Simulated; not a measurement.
# Cu3P2O8, r2SCAN +U: a self-consistent calculation at fixed positions

Program: an electronic-structure code (development build), plane waves with its own PAW datasets. The cell is strained, with displaced atoms. It was generated, and needn't be a real material.

## Input

Lengths are in Å, energies in eV and positions fractional. Keys for the starting density, mixing and convergence are left out.

```yaml
crystal:
  lattice:
    - [4.848494, -0.002692, -0.01378]
    - [1.929112, 4.808462, -0.013055]
    - [0.30592, 1.833685, 5.891191]
  atoms:
    - { symbol: Cu, position: [0.041189, 0.01045, 0.001854] }
    - { symbol: Cu, position: [0.222529, 0.239596, 0.31913] }
    - { symbol: Cu, position: [0.732659, 0.78113, 0.661724] }
    - { symbol: P, position: [0.34859, 0.337919, 0.779577] }
    - { symbol: P, position: [0.684904, 0.610134, 0.277067] }
    - { symbol: O, position: [0.857938, 0.336312, 0.361888] }
    - { symbol: O, position: [0.125398, 0.640599, 0.657305] }
    - { symbol: O, position: [0.339174, 0.639265, 0.1761] }
    - { symbol: O, position: [0.667131, 0.365025, 0.867413] }
    - { symbol: O, position: [0.22872, 0.229999, 0.03504] }
    - { symbol: O, position: [0.764197, 0.790588, 0.991187] }
    - { symbol: O, position: [0.382304, 0.164719, 0.619767] }
    - { symbol: O, position: [0.636367, 0.840376, 0.364689] }
kpoints:
  mp_grid: { grid: [4, 4, 3], shift: [0.5, 0.0, 0.0] }
magnetization:
  spin_polarized: false
scf:
  occupations: { method: methfessel_paxton, width: 0.1599 }
  lower_state_search: "off"
hamiltonian:
  pseudopotentials: { kind: paw }
  xc: r2scan
  hubbard: { projectors: atomic, sites: [{ species: Cu, l: d, u_eff: 6.76 }] }
basis:
  ecutwfc: 500
```

## Result

- Free energy: -25950.1118 eV per cell, -1996.1624 eV per atom (its zero depends on the PAW datasets)
- Energy extrapolated to zero smearing: -25950.1109 eV per cell
- Valence electrons: 115
- k-points at the start of the run: 24
- Spin: not polarised

Electrons near each atom are the smooth valence density's integral over a sphere (radii in Å: Cu 1.40, P 1.39, O 0.95). The spheres may overlap, only waves up to 11 Å⁻¹ are summed, and the values aren't ionic charges.

| Atom | Electrons |
|---|---|
| Cu 1 | 19.17 |
| Cu 2 | 19.95 |
| Cu 3 | 19.41 |
| P 4 | 8.76 |
| P 5 | 10.13 |
| O 6 | 6.31 |
| O 7 | 5.97 |
| O 8 | 5.68 |
| O 9 | 5.68 |
| O 10 | 5.95 |
| O 11 | 5.65 |
| O 12 | 6.00 |
| O 13 | 6.13 |

Eigenvalues of the Hubbard occupation matrices (for one spin):

- Cu 1 3d: 0.81 0.99 1.00 1.00 1.00
- Cu 2 3d: 0.88 0.98 0.99 0.99 1.00
- Cu 3 3d: 0.83 0.99 0.99 1.00 1.00

Long-wave Fourier components of the smooth valence density, as its integral over the cell times exp(-iG·r), in electrons:

| h k l | d, Å | Re | Im |
|---|---|---|---|
| 0 0 1 | 5.895 | 3.83 | -3.00 |
| 0 1 0 | 4.595 | 11.6 | -2.50 |
| 1 0 0 | 4.490 | 9.68 | -2.88 |
| 0 1 1 | 4.291 | -7.80 | -1.60 |
| 1 1 0 | 4.061 | -25.5 | -6.50 |
| 1 1 1 | 3.706 | 14.0 | -3.90 |
| 1 0 -1 | 3.698 | 34.7 | -2.27 |
| 1 0 1 | 3.458 | -7.17 | -9.05 |
| 0 1 -1 | 3.195 | 30.4 | -3.95 |
| 1 1 -1 | 3.072 | 43.6 | -3.36 |
| 0 0 2 | 2.947 | -1.55 | -1.43 |
| 0 1 2 | 2.901 | 45.4 | -3.64 |
| 1 -1 0 | 2.739 | 42.2 | 3.21 |
| 1 -1 -1 | 2.721 | 0.70 | -2.88 |

This state isn't known to be the ground state.
